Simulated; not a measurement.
# Co2Cl2O6, r2SCAN: a self-consistent calculation at fixed positions

Program: an electronic-structure code (development build), plane waves with its own PAW datasets. The cell is a known structure type with other elements put in, at an estimated volume. It was generated, and needn't be a real material.

## Input

Lengths are in Å, energies in eV and positions fractional. Keys for the starting density, mixing and convergence are left out.

```yaml
crystal:
  lattice:
    - [5.14896533, 0.0, 0.0]
    - [-2.57448216, 4.45913489, 0.0]
    - [-2.57448216, 1.48637423, 5.55878068]
  atoms:
    - { symbol: Co, position: [0.0, 0.0, 0.0] }
    - { symbol: Co, position: [0.5, 0.5, 0.5] }
    - { symbol: Cl, position: [0.25, 0.75, 0.75] }
    - { symbol: Cl, position: [0.75, 0.25, 0.25] }
    - { symbol: O, position: [0.52748, 0.75, 0.75] }
    - { symbol: O, position: [0.25, 0.02748, 0.75] }
    - { symbol: O, position: [0.97252, 0.47252, 0.75] }
    - { symbol: O, position: [0.47252, 0.25, 0.25] }
    - { symbol: O, position: [0.75, 0.97252, 0.25] }
    - { symbol: O, position: [0.02748, 0.52748, 0.25] }
kpoints:
  mp_grid: { grid: [4, 4, 3], shift: [0.0, 0.0, 0.0] }
magnetization:
  spin_polarized: false
scf:
  occupations: { method: fermi_dirac }
  lower_state_search: "off"
hamiltonian:
  pseudopotentials: { kind: paw }
  xc: r2scan
basis:
  ecutwfc: 500
```

## Result

- Free energy: -15814.6155 eV per cell, -1581.4615 eV per atom (its zero depends on the PAW datasets)
- Energy extrapolated to zero smearing: -15814.4715 eV per cell
- Valence electrons: 84
- k-points at the start of the run: 17
- Spin: not polarised

Electrons near each atom are the smooth valence density's integral over a sphere (radii in Å: Co 1.39, Cl 1.28, O 0.95). The spheres may overlap, only waves up to 11 Å⁻¹ are summed, and the values aren't ionic charges.

| Atom | Electrons |
|---|---|
| Co 1 | 15.90 |
| Co 2 | 15.90 |
| Cl 3 | 9.95 |
| Cl 4 | 9.95 |
| O 5 | 5.98 |
| O 6 | 5.98 |
| O 7 | 5.98 |
| O 8 | 5.98 |
| O 9 | 5.98 |
| O 10 | 5.98 |

Long-wave Fourier components of the smooth valence density, as its integral over the cell times exp(-iG·r), in electrons:

| h k l | d, Å | Re | Im |
|---|---|---|---|
| 1 0 -1 | 3.932 | 12.7 | 0.00 |
| 1 -1 0 | 3.932 | 12.7 | 0.00 |
| 0 1 1 | 3.932 | 12.7 | 0.00 |
| 0 1 -1 | 3.045 | 37.5 | 0.00 |
| 1 0 1 | 3.045 | 37.5 | 0.00 |
| 1 -1 -2 | 3.045 | 37.5 | 0.00 |
| 0 0 2 | 2.779 | -6.10 | 0.00 |
| 2 -1 -1 | 2.575 | 18.2 | 0.00 |
| 1 1 0 | 2.575 | 18.2 | 0.00 |
| 1 -2 -1 | 2.575 | 18.2 | 0.00 |
| 2 -1 0 | 2.336 | -16.7 | 0.00 |
| 1 1 -1 | 2.336 | -16.7 | 0.00 |
| 2 -1 -2 | 2.336 | 16.7 | 0.00 |
| 1 1 1 | 2.336 | 16.7 | 0.00 |

This state isn't known to be the ground state.
